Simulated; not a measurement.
# K2Pd4P6, r2SCAN: a self-consistent calculation at fixed positions

Program: an electronic-structure code (development build), plane waves with its own PAW datasets. The cell is a known structure type with other elements put in, at an estimated volume, with no exact symmetry. It was generated, and needn't be a real material.

## Input

Lengths are in Å, energies in eV and positions fractional. Keys for the starting density, mixing and convergence are left out.

```yaml
crystal:
  lattice:
    - [4.812721, 0.0, 0.0]
    - [0.000981, 6.600389, 0.0]
    - [0.004067, 0.034197, 11.504937]
  atoms:
    - { symbol: K, position: [0.00024, 0.70269, 0.49074] }
    - { symbol: K, position: [0.4999, 0.2972, 0.98875] }
    - { symbol: Pd, position: [0.50012, 0.06939, 0.30701] }
    - { symbol: Pd, position: [0.99982, 0.13595, 0.62123] }
    - { symbol: Pd, position: [6.0e-05, 0.93032, 0.80667] }
    - { symbol: Pd, position: [0.49995, 0.8636, 0.12236] }
    - { symbol: P, position: [0.49989, 0.69668, 0.96436] }
    - { symbol: P, position: [0.00012, 0.64959, 0.71863] }
    - { symbol: P, position: [0.50025, 0.78614, 0.40946] }
    - { symbol: P, position: [0.9997, 0.30416, 0.46329] }
    - { symbol: P, position: [0.5, 0.349, 0.21703] }
    - { symbol: P, position: [0.99994, 0.21528, 0.90667] }
kpoints:
  mp_grid: { grid: [4, 3, 2], shift: [0.0, 0.0, 0.0] }
magnetization:
  spin_polarized: false
scf:
  occupations: { method: methfessel_paxton, width: 0.0783 }
  lower_state_search: "off"
hamiltonian:
  pseudopotentials: { kind: paw }
  xc: r2scan
basis:
  ecutwfc: 500
```

## Result

- Free energy: -35568.0580 eV per cell, -2964.0048 eV per atom (its zero depends on the PAW datasets)
- Energy extrapolated to zero smearing: -35568.0584 eV per cell
- Valence electrons: 120
- k-points at the start of the run: 14
- Spin: not polarised

Electrons near each atom are the smooth valence density's integral over a sphere (radii in Å: K 1.40, Pd 1.40, P 1.39). The spheres may overlap, only waves up to 11 Å⁻¹ are summed, and the values aren't ionic charges.

| Atom | Electrons |
|---|---|
| K 1 | 8.09 |
| K 2 | 8.09 |
| Pd 3 | 17.55 |
| Pd 4 | 17.27 |
| Pd 5 | 17.56 |
| Pd 6 | 17.27 |
| P 7 | 4.29 |
| P 8 | 4.38 |
| P 9 | 4.37 |
| P 10 | 4.30 |
| P 11 | 4.39 |
| P 12 | 4.37 |

Long-wave Fourier components of the smooth valence density, as its integral over the cell times exp(-iG·r), in electrons:

| h k l | d, Å | Re | Im |
|---|---|---|---|
| 0 0 1 | 11.505 | -0.12 | 0.08 |
| 0 1 0 | 6.600 | 40.9 | 0.03 |
| 0 0 2 | 5.753 | -5.21 | -1.82 |
| 0 1 1 | 5.732 | 1.27 | 7.28 |
| 0 1 -1 | 5.718 | -1.55 | 7.44 |
| 1 0 1 | 4.441 | -25.9 | 54.5 |
| 1 0 -1 | 4.439 | -25.9 | -54.5 |
| 0 1 2 | 4.343 | -20.5 | -0.63 |
| 0 1 -2 | 4.330 | -20.9 | 0.51 |
| 1 1 0 | 3.889 | -0.01 | -3.33 |
| 1 -1 0 | 3.889 | -0.07 | 3.36 |
| 0 0 3 | 3.835 | -0.39 | 0.23 |
| 1 0 2 | 3.692 | 0.06 | -0.08 |
| 1 0 -2 | 3.691 | 0.05 | 0.06 |

This state isn't known to be the ground state.
